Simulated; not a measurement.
# B4Be2Tm4, r2SCAN: a self-consistent calculation at fixed positions

Program: an electronic-structure code (development build), plane waves with its own PAW datasets. The cell is a known structure type with other elements put in, at an estimated volume. It was generated, and needn't be a real material.

## Input

Lengths are in Å, energies in eV and positions fractional. Keys for the starting density, mixing and convergence are left out.

```yaml
crystal:
  lattice:
    - [6.070577, 0.0, 0.0]
    - [0.0, 6.070577, 0.0]
    - [0.0, 0.0, 3.373491]
  atoms:
    - { symbol: B, position: [0.394, 0.894, 0.0] }
    - { symbol: B, position: [0.106, 0.394, 0.0] }
    - { symbol: B, position: [0.606, 0.106, 0.0] }
    - { symbol: B, position: [0.894, 0.606, 0.0] }
    - { symbol: Be, position: [0.0, 0.0, 0.0] }
    - { symbol: Be, position: [0.5, 0.5, 0.0] }
    - { symbol: Tm, position: [0.183, 0.683, 0.5] }
    - { symbol: Tm, position: [0.317, 0.183, 0.5] }
    - { symbol: Tm, position: [0.817, 0.317, 0.5] }
    - { symbol: Tm, position: [0.683, 0.817, 0.5] }
kpoints:
  mp_grid: { grid: [3, 3, 5], shift: [0.0, 0.0, 0.0] }
magnetization:
  spin_polarized: false
scf:
  occupations: { method: fermi_dirac }
hamiltonian:
  pseudopotentials: { kind: paw }
  xc: r2scan
basis:
  ecutwfc: 500
```

## Result

- Free energy: -52498.7713 eV per cell, -5249.8771 eV per atom (its zero depends on the PAW datasets)
- Energy extrapolated to zero smearing: -52498.2253 eV per cell
- Valence electrons: 108
- k-points at the start of the run: 23 (the crystal's symmetry wasn't imposed)
- Spin: not polarised

Electrons near each atom are the smooth valence density's integral over a sphere (radii in Å: B 1.15, Be 1.31, Tm 1.40). The spheres may overlap, only waves up to 11 Å⁻¹ are summed, and the values aren't ionic charges.

| Atom | Electrons |
|---|---|
| B 1 | 3.01 |
| B 2 | 3.01 |
| B 3 | 3.01 |
| B 4 | 3.01 |
| Be 5 | 1.86 |
| Be 6 | 1.86 |
| Tm 7 | 21.27 |
| Tm 8 | 21.27 |
| Tm 9 | 21.27 |
| Tm 10 | 21.27 |

Long-wave Fourier components of the smooth valence density, as its integral over the cell times exp(-iG·r), in electrons:

| h k l | d, Å | Re | Im |
|---|---|---|---|
| 1 1 0 | 4.293 | -15.5 | 0.00 |
| 1 -1 0 | 4.293 | -15.5 | 0.00 |
| 0 0 1 | 3.373 | -59.1 | 0.00 |
| 0 2 0 | 3.035 | -39.7 | 0.00 |
| 2 0 0 | 3.035 | -39.7 | 0.00 |
| 1 2 0 | 2.715 | -37.3 | 0.00 |
| 1 -2 0 | 2.715 | 37.3 | 0.00 |
| 2 1 0 | 2.715 | 37.3 | 0.00 |
| 2 -1 0 | 2.715 | -37.3 | 0.00 |
| 1 1 1 | 2.652 | 7.73 | 0.00 |
| 1 1 -1 | 2.652 | 7.72 | 0.00 |
| 1 -1 1 | 2.652 | 7.72 | 0.00 |
| 1 -1 -1 | 2.652 | 7.73 | 0.00 |
| 0 2 1 | 2.256 | 35.3 | 0.00 |

This state isn't known to be the ground state.
